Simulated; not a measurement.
# Cu2Si2O6, r2SCAN: a self-consistent calculation at fixed positions

Program: an electronic-structure code (development build), plane waves with its own PAW datasets. The cell is a known structure type with other elements put in, at an estimated volume. It was generated, and needn't be a real material.

## Input

Lengths are in Å, energies in eV and positions fractional. Keys for the starting density, mixing and convergence are left out.

```yaml
crystal:
  lattice:
    - [0.0, 5.4868209, 0.0]
    - [5.04911689, -2.74341045, 0.0]
    - [0.0, 0.0, -2.49901717]
  atoms:
    - { symbol: Cu, position: [0.5, 0.5, 0.0] }
    - { symbol: Cu, position: [0.0, 0.5, 0.0] }
    - { symbol: Si, position: [0.0, 0.0, 0.0] }
    - { symbol: Si, position: [0.5, 0.0, 0.5] }
    - { symbol: O, position: [0.702, 0.0, 0.0] }
    - { symbol: O, position: [0.298, 0.0, 0.0] }
    - { symbol: O, position: [0.336, 0.672, 0.5] }
    - { symbol: O, position: [0.664, 0.328, 0.5] }
    - { symbol: O, position: [0.115, 0.23, 0.5] }
    - { symbol: O, position: [0.885, 0.77, 0.5] }
kpoints:
  mp_grid: { grid: [4, 4, 7], shift: [0.0, 0.5, 0.5] }
magnetization:
  spin_polarized: false
scf:
  occupations: { method: cold, width: 0.1796 }
  lower_state_search: "off"
hamiltonian:
  pseudopotentials: { kind: paw }
  xc: r2scan
basis:
  ecutwfc: 500
```

## Result

- Free energy: -17950.5120 eV per cell, -1795.0512 eV per atom (its zero depends on the PAW datasets)
- Energy extrapolated to zero smearing: -17950.5109 eV per cell
- Valence electrons: 82
- k-points at the start of the run: 24
- Spin: not polarised

Electrons near each atom are the smooth valence density's integral over a sphere (radii in Å: Cu 1.40, Si 1.40, O 0.95). The spheres may overlap, only waves up to 11 Å⁻¹ are summed, and the values aren't ionic charges.

| Atom | Electrons |
|---|---|
| Cu 1 | 18.95 |
| Cu 2 | 18.95 |
| Si 3 | 8.71 |
| Si 4 | 9.05 |
| O 5 | 6.27 |
| O 6 | 6.27 |
| O 7 | 5.94 |
| O 8 | 5.94 |
| O 9 | 6.06 |
| O 10 | 6.06 |

Long-wave Fourier components of the smooth valence density, as its integral over the cell times exp(-iG·r), in electrons:

| h k l | d, Å | Re | Im |
|---|---|---|---|
| 0 1 0 | 5.049 | -22.1 | 0.00 |
| 1 0 0 | 4.821 | -0.59 | 0.00 |
| 1 -1 0 | 4.821 | -0.59 | 0.00 |
| 1 1 0 | 2.869 | 1.12 | 0.00 |
| 1 -2 0 | 2.869 | 1.12 | 0.00 |
| 2 -1 0 | 2.743 | -16.4 | 0.00 |
| 0 2 0 | 2.525 | 23.5 | 0.00 |
| 0 0 1 | 2.499 | 18.6 | 0.00 |
| 2 0 0 | 2.411 | 17.9 | 0.00 |
| 2 -2 0 | 2.411 | 17.9 | 0.00 |
| 0 1 1 | 2.240 | -15.2 | 0.00 |
| 0 1 -1 | 2.240 | -15.2 | 0.00 |
| 1 0 1 | 2.219 | -3.33 | 0.00 |
| 1 0 -1 | 2.219 | -3.33 | 0.00 |

This state isn't known to be the ground state.
